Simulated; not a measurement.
# Si4O8, PBE: a self-consistent calculation at fixed positions

Program: an electronic-structure code (development build), plane waves with its own PAW datasets. The cell matches entry 9006303 of the Crystallography Open Database, at 1.038 times its volume per atom.

## Input

Lengths are in Å, energies in eV and positions fractional. Keys for the starting density, mixing and convergence are left out.

```yaml
crystal:
  lattice:
    - [5.52004238, 0.0, 0.0]
    - [3.12389947, 4.39195491, 0.0]
    - [0.79470789, 0.9378351, 5.75225577]
  atoms:
    - { symbol: Si, position: [0.63119, 0.15529, 0.92211] }
    - { symbol: Si, position: [0.74028, 0.53694, 0.09612] }
    - { symbol: Si, position: [0.07709, 0.98438, 0.51099] }
    - { symbol: Si, position: [0.67431, 0.80691, 0.61642] }
    - { symbol: O, position: [0.62734, 0.88862, 0.11558] }
    - { symbol: O, position: [0.93048, 0.81599, 0.4426] }
    - { symbol: O, position: [0.95278, 0.06157, 0.78337] }
    - { symbol: O, position: [0.4453, 0.75325, 0.51403] }
    - { symbol: O, position: [0.9764, 0.2886, 0.30715] }
    - { symbol: O, position: [0.46678, 0.14977, 0.71234] }
    - { symbol: O, position: [0.87702, 0.52473, 0.83219] }
    - { symbol: O, position: [0.49365, 0.46743, 0.04826] }
kpoints:
  mp_grid: { grid: [4, 4, 3], shift: [0.5, 0.0, 0.5] }
magnetization:
  spin_polarized: false
scf:
  occupations: { method: fermi_dirac, width: 0.011 }
hamiltonian:
  pseudopotentials: { kind: paw }
  xc: pbe
basis:
  ecutwfc: 420
```

## Result

- Free energy: -7092.9307 eV per cell, -591.0776 eV per atom (its zero depends on the PAW datasets)
- Energy extrapolated to zero smearing: -7092.9307 eV per cell
- Valence electrons: 64
- k-points at the start of the run: 24
- Spin: not polarised

Electrons near each atom are the smooth valence density's integral over a sphere (radii in Å: Si 1.40, O 0.95). The spheres may overlap, only waves up to 11 Å⁻¹ are summed, and the values aren't ionic charges.

| Atom | Electrons |
|---|---|
| Si 1 | 6.62 |
| Si 2 | 6.78 |
| Si 3 | 6.54 |
| Si 4 | 6.60 |
| O 5 | 5.97 |
| O 6 | 5.94 |
| O 7 | 5.90 |
| O 8 | 5.93 |
| O 9 | 5.92 |
| O 10 | 5.93 |
| O 11 | 5.97 |
| O 12 | 5.88 |

Long-wave Fourier components of the smooth valence density, as its integral over the cell times exp(-iG·r), in electrons:

| h k l | d, Å | Re | Im |
|---|---|---|---|
| 0 0 1 | 5.752 | -0.70 | 5.42 |
| 1 1 0 | 4.752 | -2.22 | -4.18 |
| 1 0 0 | 4.497 | -0.82 | 13.3 |
| 0 1 0 | 4.335 | 4.41 | 2.71 |
| 1 1 1 | 4.076 | -4.45 | 1.29 |
| 0 1 1 | 3.765 | -4.49 | -2.94 |
| 1 0 1 | 3.575 | -6.42 | 5.41 |
| 1 0 -1 | 3.512 | -6.13 | 6.29 |
| 1 1 -1 | 3.356 | 2.29 | 1.68 |
| 0 1 -1 | 3.222 | -10.0 | -9.71 |
| 0 0 2 | 2.876 | -0.32 | 0.86 |
| 2 1 0 | 2.730 | 2.23 | -8.39 |
| 1 1 2 | 2.706 | 8.48 | 4.40 |
| 1 2 0 | 2.621 | -2.09 | 4.03 |

This state isn't known to be the ground state.
